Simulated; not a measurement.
# PdTe2, a composed functional: a self-consistent calculation at fixed positions

Program: an electronic-structure code (development build), plane waves with its own PAW datasets. The cell is strained, with displaced atoms. It was generated, and needn't be a real material.

## Input

Lengths are in Å, energies in eV and positions fractional. Keys for the starting density, mixing and convergence are left out.

```yaml
crystal:
  lattice:
    - [4.119134, 0.033657, 0.102959]
    - [-2.030419, 3.22724, -0.073887]
    - [0.130822, -0.032876, 5.037126]
  atoms:
    - { symbol: Pd, position: [0.032432, 0.032195, 0.037027] }
    - { symbol: Te, position: [0.387547, 0.665482, 0.197684] }
    - { symbol: Te, position: [0.731736, 0.307718, 0.700075] }
kpoints:
  mp_grid: { grid: [3, 3, 2], shift: [0, 0, 0] }
magnetization:
  spin_polarized: false
scf:
  occupations: { method: fermi_dirac }
hamiltonian:
  pseudopotentials: { kind: paw }
  xc:
    exchange: pbe
    correlation: pbe
    exx: { coeff: 0.197, omega: 0.133 }
basis:
  ecutwfc: 420
```

## Result

The hybrid ran on the mesh above. Its free energy and density were then corrected to a 5×6×4 mesh, by adding the change that a PBE run showed between the two meshes.

- Free energy: -20940.5260 eV per cell, -6980.1753 eV per atom (its zero depends on the PAW datasets)
- Valence electrons: 50
- k-points at the start of the run: 10
- Spin: not polarised

Electrons near each atom are the smooth valence density's integral over a sphere (radii in Å: Pd 1.40, Te 1.40). The spheres may overlap, only waves up to 11 Å⁻¹ are summed, and the values aren't ionic charges.

| Atom | Electrons |
|---|---|
| Pd 1 | 17.94 |
| Te 2 | 14.50 |
| Te 3 | 14.04 |

Long-wave Fourier components of the smooth valence density, as its integral over the cell times exp(-iG·r), in electrons:

| h k l | d, Å | Re | Im |
|---|---|---|---|
| 0 0 1 | 5.032 | 15.0 | -3.43 |
| 1 0 0 | 3.503 | 3.51 | 0.99 |
| 1 -1 0 | 3.447 | 1.77 | 5.46 |
| 0 1 0 | 3.244 | 3.55 | -3.23 |
| 1 0 1 | 2.924 | -5.82 | -3.98 |
| 1 -1 1 | 2.913 | 25.5 | -4.63 |
| 1 0 -1 | 2.828 | 23.0 | -9.61 |
| 1 -1 -1 | 2.779 | 0.59 | 12.5 |
| 0 1 -1 | 2.744 | -4.36 | 3.97 |
| 0 1 1 | 2.709 | 23.7 | 1.43 |
| 0 0 2 | 2.516 | -3.82 | -14.0 |
| 1 -1 2 | 2.083 | 14.5 | -2.15 |
| 1 0 2 | 2.079 | 11.7 | -3.34 |
| 2 -1 0 | 2.057 | 15.8 | -10.6 |

This state isn't known to be the ground state.
